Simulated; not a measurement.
# As2Ni2Eu, PBE +U: a self-consistent calculation at fixed positions

Program: an electronic-structure code (development build), plane waves with its own PAW datasets. The cell is a known structure type with other elements put in, at an estimated volume. It was generated, and needn't be a real material.

## Input

Lengths are in Å, energies in eV and positions fractional. Keys for the starting density, mixing and convergence are left out.

```yaml
crystal:
  lattice:
    - [0.0, 3.99190396, 0.0]
    - [3.99190396, 0.0, 0.0]
    - [1.99595148, 1.99595148, -4.79930666]
  atoms:
    - { symbol: As, position: [0.3748, 0.3748, 0.2504] }
    - { symbol: As, position: [0.6252, 0.6252, 0.7496] }
    - { symbol: Ni, position: [0.75, 0.25, 0.5] }
    - { symbol: Ni, position: [0.25, 0.75, 0.5] }
    - { symbol: Eu, position: [0.0, 0.0, 0.0] }
kpoints:
  mp_grid: { grid: [5, 5, 4], shift: [0.5, 0.5, 0.0] }
magnetization:
  spin_polarized: true
scf:
  occupations: { method: fermi_dirac, width: 0.0321 }
hamiltonian:
  pseudopotentials: { kind: paw }
  xc: pbe
  hubbard: { projectors: atomic, sites: [{ species: Eu, l: f, u_eff: 3.06 }] }
basis:
  ecutwfc: 420
```

## Result

- Free energy: -30161.1267 eV per cell, -6032.2253 eV per atom (its zero depends on the PAW datasets)
- Energy extrapolated to zero smearing: -30161.1233 eV per cell
- Valence electrons: 83
- k-points at the start of the run: 33
- Spin: collinear
- Total spin moment of the cell: about 7.0 μB

Electrons near each atom are the smooth valence density's integral over a sphere (radii in Å: As 1.40, Ni 1.38, Eu 1.40). The spheres may overlap, only waves up to 11 Å⁻¹ are summed, and the values aren't ionic charges. The spin moments are the program's own, from other spheres that don't overlap.

| Atom | Electrons | Spin moment, μB |
|---|---|---|
| As 1 | 14.55 | -0.01 |
| As 2 | 14.55 | -0.01 |
| Ni 3 | 18.01 | 0.01 |
| Ni 4 | 18.01 | 0.01 |
| Eu 5 | 15.03 | 6.75 |

Eigenvalues of the Hubbard occupation matrices (spin up; spin down):

- Eu 5 4f: 0.96 0.97 0.97 0.97 0.98 0.99 0.99; 0.00 0.00 0.01 0.01 0.01 0.01 0.01

Long-wave Fourier components of the smooth valence density, as its integral over the cell times exp(-iG·r), in electrons:

| h k l | d, Å | Re | Im |
|---|---|---|---|
| 0 0 1 | 4.799 | -18.8 | 0.00 |
| 0 1 0 | 3.686 | -4.51 | 0.00 |
| 0 1 1 | 3.686 | -4.51 | 0.00 |
| 1 0 0 | 3.686 | -4.51 | 0.00 |
| 1 0 1 | 3.686 | -4.51 | 0.00 |
| 1 1 1 | 2.823 | 1.98 | 0.00 |
| 1 -1 0 | 2.823 | 1.98 | 0.00 |
| 0 1 2 | 2.497 | 20.6 | 0.00 |
| 0 1 -1 | 2.497 | 20.6 | 0.00 |
| 1 0 2 | 2.497 | 20.6 | 0.00 |
| 1 0 -1 | 2.497 | 20.6 | 0.00 |
| 1 1 0 | 2.433 | 32.1 | 0.00 |
| 1 1 2 | 2.433 | 32.1 | 0.00 |
| 1 -1 1 | 2.433 | 32.1 | 0.00 |

This state isn't known to be the ground state.
